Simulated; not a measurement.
# Fe2Li2As2, PBE with spin-orbit coupling: a self-consistent calculation at fixed positions

Program: an electronic-structure code (development build), plane waves with its own PAW datasets. The cell matches entry 9008326 of the Crystallography Open Database, at 0.979 times its volume per atom.

## Input

Lengths are in Å, energies in eV and positions fractional. Keys for the starting density, mixing and convergence are left out.

```yaml
crystal:
  lattice:
    - [3.74938, 0.0, 0.0]
    - [0.0, 3.74938, 0.0]
    - [0.0, 0.0, 6.304241]
  atoms:
    - { symbol: Fe, position: [0.0, 0.0, 0.0], spin: 4, spin_axis: [-0.09644, -0.26964, 0.95812] }
    - { symbol: Fe, position: [0.5, 0.5, 0.0], spin: 4, spin_axis: [-0.09644, -0.26964, 0.95812] }
    - { symbol: Li, position: [0.5, 0.0, 0.76] }
    - { symbol: Li, position: [0.0, 0.5, 0.24] }
    - { symbol: As, position: [0.5, 0.0, 0.24] }
    - { symbol: As, position: [0.0, 0.5, 0.76] }
kpoints:
  mp_grid: { grid: [5, 5, 3], shift: [0.5, 0.5, 0.0] }
magnetization:
  noncollinear: true
  spin_orbit: true
scf:
  occupations: { method: fermi_dirac }
hamiltonian:
  pseudopotentials: { kind: paw_fr }
  xc: pbe
basis:
  ecutwfc: 420
```

## Result

- Free energy: -19085.0097 eV per cell, -3180.8350 eV per atom (its zero depends on the PAW datasets)
- Energy extrapolated to zero smearing: -19084.9446 eV per cell
- Valence electrons: 68
- k-points at the start of the run: 38
- Spin: spinor wavefunctions
- Total spin moment of the cell: about (-0.1, -0.3, 1.2) μB

Electrons near each atom are the smooth valence density's integral over a sphere (radii in Å: Fe 1.40, Li 1.40, As 1.40). The spheres may overlap, only waves up to 11 Å⁻¹ are summed, and the values aren't ionic charges. The spin moments are the program's own, under a smooth weight round each atom that overlaps its neighbours', so an atom can show some of a neighbour's spin and they needn't add up to the total.

| Atom | Electrons | Spin moment (x, y, z), μB |
|---|---|---|
| Fe 1 | 16.13 | -0.06, -0.18, 0.63 |
| Fe 2 | 16.13 | -0.06, -0.18, 0.63 |
| Li 3 | 3.25 | 0.00, 0.00, 0.01 |
| Li 4 | 3.25 | 0.00, 0.00, 0.01 |
| As 5 | 14.32 | 0.00, 0.01, -0.03 |
| As 6 | 14.32 | 0.00, 0.01, -0.03 |

Long-wave Fourier components of the smooth valence density, as its integral over the cell times exp(-iG·r), in electrons:

| h k l | d, Å | Re | Im |
|---|---|---|---|
| 0 0 1 | 6.304 | 31.5 | 0.00 |
| 0 1 1 | 3.223 | 0.00 | -17.1 |
| 0 1 -1 | 3.223 | 0.00 | 17.1 |
| 1 0 1 | 3.223 | 0.00 | 17.1 |
| 1 0 -1 | 3.223 | 0.00 | -17.1 |
| 0 0 2 | 3.152 | -0.83 | 0.00 |
| 1 1 0 | 2.651 | -0.66 | 0.00 |
| 1 -1 0 | 2.651 | -0.66 | 0.00 |
| 1 1 1 | 2.444 | 18.6 | 0.00 |
| 1 1 -1 | 2.444 | 18.6 | 0.00 |
| 1 -1 1 | 2.444 | 18.6 | 0.00 |
| 1 -1 -1 | 2.444 | 18.6 | 0.00 |
| 0 1 2 | 2.413 | 0.00 | -1.61 |
| 0 1 -2 | 2.413 | 0.00 | 1.61 |

This state isn't known to be the ground state.
